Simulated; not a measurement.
# GdS2Na, a composed functional: a self-consistent calculation at fixed positions

Program: an electronic-structure code (development build), plane waves with its own PAW datasets. The cell is a known structure type with other elements put in, at an estimated volume. It was generated, and needn't be a real material.

## Input

Lengths are in Å, energies in eV and positions fractional. Keys for the starting density, mixing and convergence are left out.

```yaml
crystal:
  lattice:
    - [1.99893514, 3.46225624, 0.0]
    - [-1.99893514, 3.46225624, 0.0]
    - [0.0, -2.30816783, 6.68505943]
  atoms:
    - { symbol: Gd, position: [0.0, 0.0, 0.0] }
    - { symbol: S, position: [0.25749, 0.25749, 0.77247] }
    - { symbol: S, position: [0.74251, 0.74251, 0.22753] }
    - { symbol: Na, position: [0.5, 0.5, 0.5] }
kpoints:
  mp_grid: { grid: [5, 5, 3], shift: [0.5, 0.5, 0.5] }
magnetization:
  spin_polarized: false
scf:
  occupations: { method: fermi_dirac }
  lower_state_search: "off"
hamiltonian:
  pseudopotentials: { kind: paw }
  xc: { exchange: pbe, correlation: pbe }
basis:
  ecutwfc: 420
```

## Result

- Free energy: -12622.7306 eV per cell, -3155.6827 eV per atom (its zero depends on the PAW datasets)
- Energy extrapolated to zero smearing: -12622.3236 eV per cell
- Valence electrons: 39
- k-points at the start of the run: 24
- Spin: not polarised

Electrons near each atom are the smooth valence density's integral over a sphere (radii in Å: Gd 1.40, S 1.32, Na 1.40). The spheres may overlap, only waves up to 11 Å⁻¹ are summed, and the values aren't ionic charges.

| Atom | Electrons |
|---|---|
| Gd 1 | 15.83 |
| S 2 | 5.37 |
| S 3 | 5.37 |
| Na 4 | 8.25 |

Long-wave Fourier components of the smooth valence density, as its integral over the cell times exp(-iG·r), in electrons:

| h k l | d, Å | Re | Im |
|---|---|---|---|
| 0 0 1 | 6.685 | 8.93 | 0.00 |
| 0 1 0 | 3.412 | 4.28 | 0.00 |
| 1 1 -1 | 3.412 | 4.28 | 0.00 |
| 1 0 0 | 3.412 | 4.28 | 0.00 |
| 0 0 2 | 3.342 | 12.3 | 0.00 |
| 0 1 -1 | 3.273 | 12.0 | 0.00 |
| 1 0 -1 | 3.273 | 12.0 | 0.00 |
| 1 1 0 | 3.273 | 12.0 | 0.00 |
| 0 1 1 | 2.849 | 21.3 | 0.00 |
| 1 1 -2 | 2.849 | 21.3 | 0.00 |
| 1 0 1 | 2.849 | 21.3 | 0.00 |
| 0 1 -2 | 2.621 | 2.02 | 0.00 |
| 1 0 -2 | 2.621 | 2.02 | 0.00 |
| 1 1 1 | 2.621 | 2.02 | 0.00 |

This state isn't known to be the ground state.
